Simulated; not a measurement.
# Y2Cs2Cd2S6, PBE: a self-consistent calculation at fixed positions

Program: an electronic-structure code (development build), plane waves with its own PAW datasets. The cell is a known structure type with other elements put in, then strained and with its atoms displaced. It was generated, and needn't be a real material.

## Input

Lengths are in Å, energies in eV and positions fractional. Keys for the starting density, mixing and convergence are left out.

```yaml
crystal:
  lattice:
    - [4.060137, -0.099189, -0.007607]
    - [2.213593, -7.890712, 0.038029]
    - [0.019832, 0.058947, -10.862691]
  atoms:
    - { symbol: "Y", position: [0.99807, 0.998941, 0.004777] }
    - { symbol: "Y", position: [0.98482, 0.005688, 0.503278] }
    - { symbol: Cs, position: [0.77355, 0.514043, 0.745545] }
    - { symbol: Cs, position: [0.264291, 0.49054, 0.250492] }
    - { symbol: Cd, position: [0.458731, 0.091815, 0.756994] }
    - { symbol: Cd, position: [0.536006, 0.917756, 0.252085] }
    - { symbol: S, position: [0.365092, 0.234225, 0.955958] }
    - { symbol: S, position: [0.643199, 0.751915, 0.446969] }
    - { symbol: S, position: [0.625126, 0.758867, 0.051692] }
    - { symbol: S, position: [0.395642, 0.234595, 0.552101] }
    - { symbol: S, position: [0.054883, 0.883221, 0.757366] }
    - { symbol: S, position: [0.932775, 0.124475, 0.250391] }
kpoints:
  mp_grid: { grid: [5, 3, 2], shift: [0.5, 0.0, 0.0] }
magnetization:
  spin_polarized: false
scf:
  occupations: { method: fermi_dirac }
  lower_state_search: "off"
hamiltonian:
  pseudopotentials: { kind: paw }
  xc: pbe
basis:
  ecutwfc: 420
```

## Result

- Free energy: -40977.2588 eV per cell, -3414.7716 eV per atom (its zero depends on the PAW datasets)
- Energy extrapolated to zero smearing: -40977.2588 eV per cell
- Valence electrons: 116
- k-points at the start of the run: 16
- Spin: not polarised

Electrons near each atom are the smooth valence density's integral over a sphere (radii in Å: Y 1.40, Cs 1.40, Cd 1.40, S 1.32). The spheres may overlap, only waves up to 11 Å⁻¹ are summed, and the values aren't ionic charges.

| Atom | Electrons |
|---|---|
| Y 1 | 8.78 |
| Y 2 | 8.75 |
| Cs 3 | 6.69 |
| Cs 4 | 6.69 |
| Cd 5 | 18.88 |
| Cd 6 | 18.85 |
| S 7 | 5.36 |
| S 8 | 5.30 |
| S 9 | 5.33 |
| S 10 | 5.36 |
| S 11 | 5.34 |
| S 12 | 5.34 |

Long-wave Fourier components of the smooth valence density, as its integral over the cell times exp(-iG·r), in electrons:

| h k l | d, Å | Re | Im |
|---|---|---|---|
| 0 0 1 | 10.862 | 0.71 | -0.44 |
| 0 1 0 | 7.834 | 45.3 | -1.12 |
| 0 1 -1 | 6.387 | -16.0 | 0.15 |
| 0 1 1 | 6.321 | 18.1 | -0.37 |
| 0 0 2 | 5.431 | -24.4 | 0.98 |
| 0 1 -2 | 4.486 | -7.86 | -0.88 |
| 0 1 2 | 4.441 | -8.05 | 1.63 |
| 1 1 0 | 3.974 | -21.9 | 1.33 |
| 0 2 0 | 3.917 | 21.9 | -2.49 |
| 1 0 0 | 3.882 | -20.1 | 0.97 |
| 1 1 1 | 3.733 | -6.81 | -1.42 |
| 1 1 -1 | 3.730 | 5.63 | 0.39 |
| 0 2 -1 | 3.698 | -21.4 | 1.41 |
| 0 2 1 | 3.672 | 21.5 | -0.93 |

This state isn't known to be the ground state.
